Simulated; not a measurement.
# Pr2Sn6HgSr, PBE: a self-consistent calculation at fixed positions

Program: an electronic-structure code (development build), plane waves with its own PAW datasets. The cell is a stack of two films. It was generated, and needn't be a real material.

## Input

Lengths are in Å, energies in eV and positions fractional. Keys for the starting density, mixing and convergence are left out.

```yaml
crystal:
  lattice:
    - [4.342307, 0.045185, 0.033672]
    - [-0.045185, -4.33407, 0.013511]
    - [0.115565, -0.046369, 14.708457]
  atoms:
    - { symbol: Pr, position: [0.316775, 0.740404, 0.273099] }
    - { symbol: Pr, position: [0.311502, 0.689945, 0.660186] }
    - { symbol: Sn, position: [0.841114, 0.13727, 0.291075] }
    - { symbol: Sn, position: [0.842871, 0.194504, 0.654628] }
    - { symbol: Sn, position: [0.901012, 0.631401, 0.105134] }
    - { symbol: Sn, position: [0.86469, 0.680924, 0.462738] }
    - { symbol: Sn, position: [0.301294, 0.181519, 0.09898] }
    - { symbol: Sn, position: [0.374161, 0.14183, 0.474925] }
    - { symbol: Hg, position: [0.089298, 0.353932, 0.803952] }
    - { symbol: Sr, position: [0.616323, 0.883287, 0.917588] }
kpoints:
  mp_grid: { grid: [4, 4, 2], shift: [0.5, 0.0, 0.0] }
magnetization:
  spin_polarized: false
scf:
  occupations: { method: fermi_dirac }
  lower_state_search: "off"
hamiltonian:
  pseudopotentials: { kind: paw }
  xc: pbe
basis:
  ecutwfc: 420
```

## Result

- Free energy: -67372.4873 eV per cell, -6737.2487 eV per atom (its zero depends on the PAW datasets)
- Energy extrapolated to zero smearing: -67372.0679 eV per cell
- Valence electrons: 140
- k-points at the start of the run: 16
- Spin: not polarised

Electrons near each atom are the smooth valence density's integral over a sphere (radii in Å: Pr 1.40, Sn 1.40, Hg 1.40, Sr 1.40). The spheres may overlap, only waves up to 11 Å⁻¹ are summed, and the values aren't ionic charges.

| Atom | Electrons |
|---|---|
| Pr 1 | 10.60 |
| Pr 2 | 10.57 |
| Sn 3 | 12.40 |
| Sn 4 | 12.48 |
| Sn 5 | 12.36 |
| Sn 6 | 12.24 |
| Sn 7 | 12.34 |
| Sn 8 | 12.23 |
| Hg 9 | 18.77 |
| Sr 10 | 8.01 |

Long-wave Fourier components of the smooth valence density, as its integral over the cell times exp(-iG·r), in electrons:

| h k l | d, Å | Re | Im |
|---|---|---|---|
| 0 0 1 | 14.707 | -9.68 | -2.14 |
| 0 0 2 | 7.353 | -10.6 | -8.19 |
| 0 0 3 | 4.902 | -8.28 | -14.8 |
| 1 0 0 | 4.341 | 18.3 | -5.31 |
| 0 1 0 | 4.333 | 1.56 | -10.4 |
| 1 0 1 | 4.181 | 6.82 | 1.80 |
| 0 1 1 | 4.164 | 6.39 | -11.4 |
| 0 1 -1 | 4.149 | -17.0 | 9.51 |
| 1 0 -1 | 4.146 | -2.32 | -10.9 |
| 1 0 2 | 3.764 | -17.6 | 5.17 |
| 0 1 2 | 3.744 | 5.89 | 13.4 |
| 0 1 -2 | 3.723 | 5.61 | 7.42 |
| 1 0 -2 | 3.713 | -10.7 | 6.24 |
| 0 0 4 | 3.677 | -2.84 | -6.38 |

This state isn't known to be the ground state.
